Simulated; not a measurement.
# As4O6KN3, PBE: a self-consistent calculation at fixed positions

Program: an electronic-structure code (development build), plane waves with its own PAW datasets. The cell is disordered. It was generated, and needn't be a real material.

## Input

Lengths are in Å, energies in eV and positions fractional. Keys for the starting density, mixing and convergence are left out.

```yaml
crystal:
  lattice:
    - [6.066167, 0.328958, -0.058116]
    - [-0.079224, 6.673999, 0.101955]
    - [-0.189441, 0.27312, 6.23837]
  atoms:
    - { symbol: As, position: [0.253088, 0.326901, 0.339367] }
    - { symbol: As, position: [0.676206, 0.359521, 0.138304] }
    - { symbol: As, position: [0.493254, 0.83352, 0.324194] }
    - { symbol: As, position: [0.313585, 0.28426, 0.845362] }
    - { symbol: O, position: [0.467364, 0.756026, 0.888736] }
    - { symbol: O, position: [0.190847, 0.985501, 0.058803] }
    - { symbol: O, position: [0.81637, 0.052762, 0.360406] }
    - { symbol: O, position: [0.064055, 0.113976, 0.592541] }
    - { symbol: O, position: [0.480334, 0.52712, 0.581745] }
    - { symbol: O, position: [0.836816, 0.236478, 0.797786] }
    - { symbol: K, position: [0.947933, 0.676885, 0.672742] }
    - { symbol: "N", position: [0.930412, 0.806448, 0.175906] }
    - { symbol: "N", position: [0.233019, 0.638475, 0.101966] }
    - { symbol: "N", position: [0.593393, 0.023031, 0.745557] }
kpoints:
  mp_grid: { grid: [3, 3, 3], shift: [0.0, 0.0, 0.5] }
magnetization:
  spin_polarized: false
scf:
  occupations: { method: gaussian, width: 0.0132 }
  lower_state_search: "off"
hamiltonian:
  pseudopotentials: { kind: paw }
  xc: pbe
basis:
  ecutwfc: 420
```

## Result

- Free energy: -25484.7507 eV per cell, -1820.3393 eV per atom (its zero depends on the PAW datasets)
- Energy extrapolated to zero smearing: -25484.7500 eV per cell
- Valence electrons: 120
- k-points at the start of the run: 14
- Spin: not polarised

Electrons near each atom are the smooth valence density's integral over a sphere (radii in Å: As 1.40, O 0.95, K 1.40, N 1.02). The spheres may overlap, only waves up to 11 Å⁻¹ are summed, and the values aren't ionic charges.

| Atom | Electrons |
|---|---|
| As 1 | 13.42 |
| As 2 | 13.39 |
| As 3 | 13.23 |
| As 4 | 13.37 |
| O 5 | 5.19 |
| O 6 | 5.24 |
| O 7 | 5.23 |
| O 8 | 5.24 |
| O 9 | 5.30 |
| O 10 | 5.21 |
| K 11 | 7.80 |
| N 12 | 4.09 |
| N 13 | 4.22 |
| N 14 | 4.10 |

Long-wave Fourier components of the smooth valence density, as its integral over the cell times exp(-iG·r), in electrons:

| h k l | d, Å | Re | Im |
|---|---|---|---|
| 0 1 0 | 6.657 | -0.80 | -13.9 |
| 0 0 1 | 6.231 | 3.10 | -9.25 |
| 1 0 0 | 6.065 | -15.3 | -11.1 |
| 0 1 1 | 4.694 | 2.27 | -4.74 |
| 1 1 0 | 4.586 | -0.31 | 0.66 |
| 1 0 -1 | 4.436 | -4.92 | -7.77 |
| 0 1 -1 | 4.417 | -8.41 | -3.38 |
| 1 -1 0 | 4.387 | 12.6 | 8.27 |
| 1 0 1 | 4.262 | -2.01 | 5.60 |
| 1 1 1 | 3.714 | 5.30 | -7.08 |
| 1 -1 -1 | 3.710 | -12.9 | -21.1 |
| 1 1 -1 | 3.673 | 12.7 | 4.22 |
| 1 -1 1 | 3.476 | -5.25 | -12.0 |
| 0 2 0 | 3.328 | -21.8 | 17.3 |

This state isn't known to be the ground state.
